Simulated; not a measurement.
# H2Y2C, r2SCAN: a self-consistent calculation at fixed positions

Program: an electronic-structure code (development build), plane waves with its own PAW datasets. The cell matches entry 1531885 of the Crystallography Open Database, at 1.015 times its volume per atom.

## Input

Lengths are in Å, energies in eV and positions fractional. Keys for the starting density, mixing and convergence are left out.

```yaml
crystal:
  lattice:
    - [1.836976, 3.181734, 0.0]
    - [-1.836976, 3.181734, 0.0]
    - [0.0, 0.0, 6.02741]
  atoms:
    - { symbol: H, position: [0.3333, 0.3334, 0.607] }
    - { symbol: H, position: [0.6667, 0.6666, 0.393] }
    - { symbol: "Y", position: [0.3333, 0.3334, 0.2265] }
    - { symbol: "Y", position: [0.6667, 0.6666, 0.7735] }
    - { symbol: C, position: [0.0, 0.0, 0.0] }
kpoints:
  mp_grid: { grid: [6, 6, 3], shift: [0.0, 0.0, 0.0] }
magnetization:
  spin_polarized: false
scf:
  occupations: { method: cold, width: 0.0334 }
  lower_state_search: "off"
hamiltonian:
  pseudopotentials: { kind: paw }
  xc: r2scan
basis:
  ecutwfc: 500
```

## Result

- Free energy: -8006.4383 eV per cell, -1601.2877 eV per atom (its zero depends on the PAW datasets)
- Energy extrapolated to zero smearing: -8006.4382 eV per cell
- Valence electrons: 28
- k-points at the start of the run: 34
- Spin: not polarised

Electrons near each atom are the smooth valence density's integral over a sphere (radii in Å: H 0.66, Y 1.40, C 1.06). The spheres may overlap, only waves up to 11 Å⁻¹ are summed, and the values aren't ionic charges.

| Atom | Electrons |
|---|---|
| H 1 | 0.69 |
| H 2 | 0.69 |
| Y 3 | 8.91 |
| Y 4 | 8.91 |
| C 5 | 3.69 |

Long-wave Fourier components of the smooth valence density, as its integral over the cell times exp(-iG·r), in electrons:

| h k l | d, Å | Re | Im |
|---|---|---|---|
| 0 0 1 | 6.027 | 4.91 | 0.00 |
| 0 1 0 | 3.182 | -3.78 | 0.00 |
| 1 0 0 | 3.182 | -3.78 | 0.00 |
| 1 1 0 | 3.182 | -3.78 | 0.00 |
| 0 0 2 | 3.014 | -7.25 | 0.00 |
| 0 1 1 | 2.814 | -5.33 | 0.00 |
| 0 1 -1 | 2.814 | 9.79 | 0.00 |
| 1 0 1 | 2.814 | -5.33 | 0.00 |
| 1 0 -1 | 2.814 | 9.79 | 0.00 |
| 1 1 1 | 2.814 | 9.79 | 0.00 |
| 1 1 -1 | 2.814 | -5.33 | 0.00 |
| 0 1 2 | 2.188 | 1.88 | 0.00 |
| 0 1 -2 | 2.188 | 7.17 | 0.00 |
| 1 0 2 | 2.188 | 1.87 | 0.00 |

This state isn't known to be the ground state.
